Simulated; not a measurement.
# Ag2NiF4, r2SCAN: a self-consistent calculation at fixed positions

Program: an electronic-structure code (development build), plane waves with its own PAW datasets. The cell is a known structure type with other elements put in, then strained and with its atoms displaced. It was generated, and needn't be a real material.

## Input

Lengths are in Å, energies in eV and positions fractional. Keys for the starting density, mixing and convergence are left out.

```yaml
crystal:
  lattice:
    - [0.000844, 3.699869, -0.005416]
    - [3.697336, 0.000844, 0.005013]
    - [1.840916, 1.859189, -6.036626]
  atoms:
    - { symbol: Ag, position: [0.393617, 0.346304, 0.310382] }
    - { symbol: Ag, position: [0.651885, 0.602776, 0.731294] }
    - { symbol: Ni, position: [0.982439, 0.995982, 0.012036] }
    - { symbol: F, position: [0.507659, 0.982891, 0.991421] }
    - { symbol: F, position: [0.995356, 0.566097, 0.982148] }
    - { symbol: F, position: [0.147444, 0.100891, 0.69135] }
    - { symbol: F, position: [0.852771, 0.78109, 0.308132] }
kpoints:
  mp_grid: { grid: [5, 5, 3], shift: [0.0, 0.5, 0.5] }
magnetization:
  spin_polarized: true
scf:
  occupations: { method: gaussian, width: 0.0118 }
hamiltonian:
  pseudopotentials: { kind: paw }
  xc: r2scan
basis:
  ecutwfc: 500
```

## Result

- Free energy: -24289.7722 eV per cell, -3469.9675 eV per atom (its zero depends on the PAW datasets)
- Energy extrapolated to zero smearing: -24289.7722 eV per cell
- Valence electrons: 84
- k-points at the start of the run: 38
- Spin: collinear
- Total spin moment of the cell: about 2.0 μB

Electrons near each atom are the smooth valence density's integral over a sphere (radii in Å: Ag 1.40, Ni 1.38, F 0.96). The spheres may overlap, only waves up to 11 Å⁻¹ are summed, and the values aren't ionic charges. The spin moments are the program's own, from other spheres that don't overlap.

| Atom | Electrons | Spin moment, μB |
|---|---|---|
| Ag 1 | 17.84 | 0.00 |
| Ag 2 | 17.88 | 0.00 |
| Ni 3 | 19.43 | 1.57 |
| F 4 | 6.85 | 0.08 |
| F 5 | 6.93 | 0.08 |
| F 6 | 6.74 | 0.04 |
| F 7 | 6.77 | 0.05 |

Long-wave Fourier components of the smooth valence density, as its integral over the cell times exp(-iG·r), in electrons:

| h k l | d, Å | Re | Im |
|---|---|---|---|
| 0 0 1 | 6.036 | 16.6 | 0.97 |
| 1 0 1 | 3.540 | 6.15 | 5.34 |
| 0 1 0 | 3.538 | 1.54 | 2.56 |
| 1 0 0 | 3.535 | 2.27 | 4.79 |
| 0 1 1 | 3.533 | 6.26 | 4.08 |
| 0 0 2 | 3.018 | -5.74 | 5.53 |
| 1 0 2 | 2.728 | 23.2 | -8.43 |
| 0 1 -1 | 2.726 | 23.7 | 6.42 |
| 1 0 -1 | 2.720 | 23.2 | 2.26 |
| 0 1 2 | 2.719 | 25.8 | -5.47 |
| 1 1 1 | 2.616 | 34.4 | 2.68 |
| 1 -1 0 | 2.615 | 34.2 | -10.8 |
| 1 -1 1 | 2.403 | -5.24 | 1.71 |
| 1 1 2 | 2.400 | -9.58 | 0.76 |

This state isn't known to be the ground state.
